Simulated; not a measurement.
# Be4B2, a composed functional: a self-consistent calculation at fixed positions

Program: an electronic-structure code (development build), plane waves with its own PAW datasets. The cell is strained, with displaced atoms. It was generated, and needn't be a real material.

## Input

Lengths are in Å, energies in eV and positions fractional. Keys for the starting density, mixing and convergence are left out.

```yaml
crystal:
  lattice:
    - [-2.38566, 0.013898, 2.34289]
    - [2.338177, 0.040424, 2.295407]
    - [0.026527, 4.708657, 0.054322]
  atoms:
    - { symbol: Be, position: [0.993446, 0.488123, 0.260513] }
    - { symbol: Be, position: [0.504628, 0.994579, 0.765795] }
    - { symbol: Be, position: [0.986114, 0.515222, 0.75162] }
    - { symbol: Be, position: [0.500052, 0.991549, 0.243106] }
    - { symbol: B, position: [0.995523, 0.021344, 0.996138] }
    - { symbol: B, position: [0.506885, 0.495379, 0.499619] }
kpoints:
  mp_grid: { grid: [5, 6, 4], shift: [0.5, 0.5, 0.0] }
magnetization:
  spin_polarized: false
scf:
  occupations: { method: fermi_dirac, width: 0.0178 }
  lower_state_search: "off"
hamiltonian:
  pseudopotentials: { kind: paw }
  xc: { exchange: { rpw86: 0.37, b88: 0.63 }, correlation: lyp }
basis:
  ecutwfc: 420
```

## Result

- Free energy: -687.9100 eV per cell, -114.6517 eV per atom (its zero depends on the PAW datasets)
- Energy extrapolated to zero smearing: -687.9088 eV per cell
- Valence electrons: 14
- k-points at the start of the run: 60
- Spin: not polarised

Electrons near each atom are the smooth valence density's integral over a sphere (radii in Å: Be 1.31, B 1.15). The spheres may overlap, only waves up to 11 Å⁻¹ are summed, and the values aren't ionic charges.

| Atom | Electrons |
|---|---|
| Be 1 | 2.36 |
| Be 2 | 2.38 |
| Be 3 | 2.39 |
| Be 4 | 2.36 |
| B 5 | 3.06 |
| B 6 | 3.01 |

Long-wave Fourier components of the smooth valence density, as its integral over the cell times exp(-iG·r), in electrons:

| h k l | d, Å | Re | Im |
|---|---|---|---|
| 0 0 1 | 4.707 | 0.12 | 0.05 |
| 1 0 0 | 3.343 | 0.02 | 0.28 |
| 0 1 0 | 3.275 | 0.00 | -0.20 |
| 1 0 1 | 2.737 | 2.40 | 0.02 |
| 0 1 1 | 2.720 | 2.56 | -0.10 |
| 1 0 -1 | 2.715 | 2.46 | -0.08 |
| 0 1 -1 | 2.658 | 2.58 | -0.18 |
| 1 -1 0 | 2.361 | 0.76 | 0.09 |
| 0 0 2 | 2.354 | 0.77 | 0.15 |
| 1 1 0 | 2.318 | 0.80 | -0.18 |
| 1 -1 -1 | 2.121 | -0.06 | 0.17 |
| 1 -1 1 | 2.101 | 0.02 | 0.19 |
| 1 1 1 | 2.099 | -0.05 | -0.04 |
| 1 1 -1 | 2.061 | 0.01 | -0.05 |

This state isn't known to be the ground state.
